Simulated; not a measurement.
# Ga4Na, r2SCAN with spin-orbit coupling: a self-consistent calculation at fixed positions

Program: an electronic-structure code (development build), plane waves with its own PAW datasets. The cell matches entry 7221112 of the Crystallography Open Database, at 0.990 times its volume per atom.

## Input

Lengths are in Å, energies in eV and positions fractional. Keys for the starting density, mixing and convergence are left out.

```yaml
crystal:
  lattice:
    - [0.0, 4.215164, 0.0]
    - [4.215164, 0.0, 0.0]
    - [2.107582, 2.107582, -5.616232]
  atoms:
    - { symbol: Ga, position: [0.75, 0.25, 0.5] }
    - { symbol: Ga, position: [0.25, 0.75, 0.5] }
    - { symbol: Na, position: [0.0, 0.0, 0.0] }
    - { symbol: Ga, position: [0.3888, 0.3888, 0.2224] }
    - { symbol: Ga, position: [0.6112, 0.6112, 0.7776] }
kpoints:
  mp_grid: { grid: [5, 5, 3], shift: [0.5, 0.5, 0.5] }
magnetization:
  noncollinear: true
  spin_orbit: true
scf:
  occupations: { method: fermi_dirac, width: 0.1382 }
hamiltonian:
  pseudopotentials: { kind: paw_fr }
  xc: r2scan
basis:
  ecutwfc: 500
```

## Result

- Free energy: -16640.6288 eV per cell, -3328.1258 eV per atom (its zero depends on the PAW datasets)
- Energy extrapolated to zero smearing: -16640.5897 eV per cell
- Valence electrons: 61
- k-points at the start of the run: 24
- Spin: spinor wavefunctions, with every site's spin moment under 0.01 μB

Electrons near each atom are the smooth valence density's integral over a sphere (radii in Å: Ga 1.40, Na 1.40). The spheres may overlap, only waves up to 11 Å⁻¹ are summed, and the values aren't ionic charges.

| Atom | Electrons |
|---|---|
| Ga 1 | 12.06 |
| Ga 2 | 12.06 |
| Na 3 | 8.17 |
| Ga 4 | 12.17 |
| Ga 5 | 12.17 |

Long-wave Fourier components of the smooth valence density, as its integral over the cell times exp(-iG·r), in electrons:

| h k l | d, Å | Re | Im |
|---|---|---|---|
| 0 0 1 | 5.616 | -11.0 | 0.00 |
| 0 1 0 | 3.946 | -8.58 | 0.00 |
| 0 1 1 | 3.946 | -8.58 | 0.00 |
| 1 0 0 | 3.946 | -8.58 | 0.00 |
| 1 0 1 | 3.946 | -8.58 | 0.00 |
| 1 1 1 | 2.981 | 6.57 | 0.00 |
| 1 -1 0 | 2.981 | 6.56 | 0.00 |
| 0 0 2 | 2.808 | 7.41 | 0.00 |
| 0 1 2 | 2.799 | 15.2 | 0.00 |
| 0 1 -1 | 2.799 | 15.2 | 0.00 |
| 1 0 2 | 2.799 | 15.2 | 0.00 |
| 1 0 -1 | 2.799 | 15.2 | 0.00 |
| 1 1 0 | 2.633 | 26.0 | 0.00 |
| 1 1 2 | 2.633 | 26.0 | 0.00 |

This state isn't known to be the ground state.
